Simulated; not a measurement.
# Mn2Ti2O6, r2SCAN: a self-consistent calculation at fixed positions

Program: an electronic-structure code (development build), plane waves with its own PAW datasets. The cell matches entry 9007384 of the Crystallography Open Database, at 1.024 times its volume per atom.

## Input

Lengths are in Å, energies in eV and positions fractional. Keys for the starting density, mixing and convergence are left out.

```yaml
crystal:
  lattice:
    - [2.58924556, 1.4949056, 4.79886678]
    - [-2.58924556, 1.4949056, 4.79886678]
    - [0.0, -2.98980113, 4.79886678]
  atoms:
    - { symbol: Mn, position: [0.3602, 0.3602, 0.3602] }
    - { symbol: Mn, position: [0.6398, 0.6398, 0.6398] }
    - { symbol: Ti, position: [0.1478, 0.1478, 0.1478] }
    - { symbol: Ti, position: [0.8522, 0.8522, 0.8522] }
    - { symbol: O, position: [0.5626, 0.9518, 0.2134] }
    - { symbol: O, position: [0.2134, 0.5626, 0.9518] }
    - { symbol: O, position: [0.9518, 0.2134, 0.5626] }
    - { symbol: O, position: [0.4374, 0.0482, 0.7866] }
    - { symbol: O, position: [0.7866, 0.4374, 0.0482] }
    - { symbol: O, position: [0.0482, 0.7866, 0.4374] }
kpoints:
  mp_grid: { grid: [4, 4, 4], shift: [0.5, 0.5, 0.5] }
magnetization:
  spin_polarized: false
scf:
  occupations: { method: fermi_dirac }
  lower_state_search: "off"
hamiltonian:
  pseudopotentials: { kind: paw }
  xc: r2scan
basis:
  ecutwfc: 500
```

## Result

- Free energy: -16233.6785 eV per cell, -1623.3678 eV per atom (its zero depends on the PAW datasets)
- Energy extrapolated to zero smearing: -16233.4952 eV per cell
- Valence electrons: 90
- k-points at the start of the run: 12
- Spin: not polarised

Electrons near each atom are the smooth valence density's integral over a sphere (radii in Å: Mn 1.40, Ti 1.40, O 0.95). The spheres may overlap, only waves up to 11 Å⁻¹ are summed, and the values aren't ionic charges.

| Atom | Electrons |
|---|---|
| Mn 1 | 14.16 |
| Mn 2 | 14.16 |
| Ti 3 | 11.90 |
| Ti 4 | 11.90 |
| O 5 | 5.74 |
| O 6 | 5.74 |
| O 7 | 5.74 |
| O 8 | 5.74 |
| O 9 | 5.74 |
| O 10 | 5.74 |

Long-wave Fourier components of the smooth valence density, as its integral over the cell times exp(-iG·r), in electrons:

| h k l | d, Å | Re | Im |
|---|---|---|---|
| 1 1 1 | 4.799 | -0.02 | 0.00 |
| 0 1 0 | 4.282 | -2.15 | 0.00 |
| 0 0 1 | 4.282 | -2.15 | 0.00 |
| 1 0 0 | 4.282 | -2.15 | 0.00 |
| 1 1 0 | 3.806 | -12.3 | 0.00 |
| 0 1 1 | 3.806 | -12.3 | 0.00 |
| 1 0 1 | 3.806 | -12.3 | 0.00 |
| 1 2 1 | 2.807 | -27.7 | 0.00 |
| 1 1 2 | 2.807 | -27.7 | 0.00 |
| 2 1 1 | 2.807 | -27.7 | 0.00 |
| 0 1 -1 | 2.589 | 19.9 | 0.00 |
| 1 0 -1 | 2.589 | 19.9 | 0.00 |
| 1 -1 0 | 2.589 | 19.9 | 0.00 |
| 2 2 1 | 2.423 | 3.55 | 0.00 |

This state isn't known to be the ground state.
